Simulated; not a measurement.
# F4CuLa2, r2SCAN: a self-consistent calculation at fixed positions

Program: an electronic-structure code (development build), plane waves with its own PAW datasets. The cell is a known structure type with other elements put in, at an estimated volume. It was generated, and needn't be a real material.

## Input

Lengths are in Å, energies in eV and positions fractional. Keys for the starting density, mixing and convergence are left out.

```yaml
crystal:
  lattice:
    - [-2.81119593, 2.83425181, 0.0]
    - [2.81119593, 0.0, 6.90092287]
    - [2.81119593, 2.83425181, 0.0]
  atoms:
    - { symbol: F, position: [0.0, 0.0, 0.5], spin: 0.0 }
    - { symbol: F, position: [0.5, 0.0, 0.0], spin: 0.0 }
    - { symbol: F, position: [0.182, 0.364, 0.818], spin: 0.0 }
    - { symbol: F, position: [0.818, 0.636, 0.182], spin: 0.0 }
    - { symbol: Cu, position: [0.0, 0.0, 0.0], spin: 1.0 }
    - { symbol: La, position: [0.362, 0.724, 0.638], spin: 0.0 }
    - { symbol: La, position: [0.638, 0.276, 0.362], spin: 0.0 }
kpoints:
  mp_grid: { grid: [5, 3, 5], shift: [0.5, 0.5, 0.5] }
magnetization:
  spin_polarized: true
scf:
  occupations: { method: cold, width: 0.0606 }
hamiltonian:
  pseudopotentials: { kind: paw }
  xc: r2scan
basis:
  ecutwfc: 500
```

## Result

- Free energy: -22404.4713 eV per cell, -3200.6388 eV per atom (its zero depends on the PAW datasets)
- Energy extrapolated to zero smearing: -22404.4726 eV per cell
- Valence electrons: 69
- k-points at the start of the run: 24
- Spin: collinear
- Total spin moment of the cell: about 2.4 μB

Electrons near each atom are the smooth valence density's integral over a sphere (radii in Å: F 0.96, Cu 1.40, La 1.40). The spheres may overlap, only waves up to 11 Å⁻¹ are summed, and the values aren't ionic charges. The spin moments are the program's own, from other spheres that don't overlap.

| Atom | Electrons | Spin moment, μB |
|---|---|---|
| F 1 | 6.78 | 0.02 |
| F 2 | 6.78 | 0.02 |
| F 3 | 6.70 | 0.08 |
| F 4 | 6.70 | 0.08 |
| Cu 5 | 18.87 | -0.01 |
| La 6 | 8.18 | 0.35 |
| La 7 | 8.18 | 0.35 |

Long-wave Fourier components of the smooth valence density, as its integral over the cell times exp(-iG·r), in electrons:

| h k l | d, Å | Re | Im |
|---|---|---|---|
| 0 1 0 | 6.901 | 19.5 | 0.00 |
| 0 0 1 | 3.835 | 13.7 | 0.00 |
| 0 1 1 | 3.835 | 13.7 | 0.00 |
| 1 0 0 | 3.835 | 13.7 | 0.00 |
| 1 -1 0 | 3.835 | 13.7 | 0.00 |
| 0 2 0 | 3.450 | 16.0 | 0.00 |
| 0 1 -1 | 3.015 | 11.0 | 0.00 |
| 0 2 1 | 3.015 | 11.0 | 0.00 |
| 1 1 0 | 3.015 | 11.0 | 0.00 |
| 1 -2 0 | 3.015 | 11.0 | 0.00 |
| 1 0 1 | 2.834 | 21.5 | 0.00 |
| 1 -1 -1 | 2.811 | 21.3 | 0.00 |
| 1 1 1 | 2.622 | -3.86 | 0.00 |
| 1 -1 1 | 2.622 | -3.86 | 0.00 |

This state isn't known to be the ground state.
